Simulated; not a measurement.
# ZnNd, a composed functional: a self-consistent calculation at fixed positions

Program: an electronic-structure code (development build), plane waves with its own PAW datasets. The cell is a crystal's, with a point defect. It was generated, and needn't be a real material.

## Input

Lengths are in Å, energies in eV and positions fractional. Keys for the starting density, mixing and convergence are left out.

```yaml
crystal:
  lattice:
    - [3.637683, -0.042233, 0.024261]
    - [-0.042233, 3.684691, 0.061119]
    - [0.024261, 0.061119, 3.652123]
  atoms:
    - { symbol: Zn, position: [0.056803, 0.996306, 0.969521] }
    - { symbol: Nd, position: [0.47857, 0.490194, 0.476719] }
kpoints:
  mp_grid: { grid: [5, 5, 5], shift: [0.0, 0.5, 0.0] }
magnetization:
  spin_polarized: false
scf:
  occupations: { method: gaussian, width: 0.0501 }
  lower_state_search: "off"
hamiltonian:
  pseudopotentials: { kind: paw }
  xc: { exchange: { b88: 0.39, slater: 0.61 }, correlation: lyp }
basis:
  ecutwfc: 420
```

## Result

- Free energy: -10435.6338 eV per cell, -5217.8169 eV per atom (its zero depends on the PAW datasets)
- Energy extrapolated to zero smearing: -10435.6072 eV per cell
- Valence electrons: 26
- k-points at the start of the run: 63
- Spin: not polarised

Electrons near each atom are the smooth valence density's integral over a sphere (radii in Å: Zn 1.40, Nd 1.40). The spheres may overlap, only waves up to 11 Å⁻¹ are summed, and the values aren't ionic charges.

| Atom | Electrons |
|---|---|
| Zn 1 | 11.27 |
| Nd 2 | 11.55 |

Long-wave Fourier components of the smooth valence density, as its integral over the cell times exp(-iG·r), in electrons:

| h k l | d, Å | Re | Im |
|---|---|---|---|
| 0 1 0 | 3.682 | 1.24 | -0.29 |
| 0 0 1 | 3.650 | 1.18 | 0.61 |
| 1 0 0 | 3.637 | 0.77 | -4.38 |
| 0 1 1 | 2.637 | 12.9 | 2.78 |
| 1 -1 0 | 2.618 | 12.6 | -2.49 |
| 1 0 1 | 2.594 | 12.7 | 0.20 |
| 1 0 -1 | 2.559 | 11.7 | -4.04 |
| 1 1 0 | 2.558 | 12.3 | -1.49 |
| 0 1 -1 | 2.550 | 12.7 | -1.72 |
| 1 -1 -1 | 2.142 | 1.79 | -3.33 |
| 1 1 1 | 2.128 | 3.01 | -2.21 |
| 1 -1 1 | 2.114 | 2.85 | -2.05 |
| 1 1 -1 | 2.063 | 2.08 | -3.42 |
| 0 2 0 | 1.841 | 8.37 | 0.58 |

This state isn't known to be the ground state.
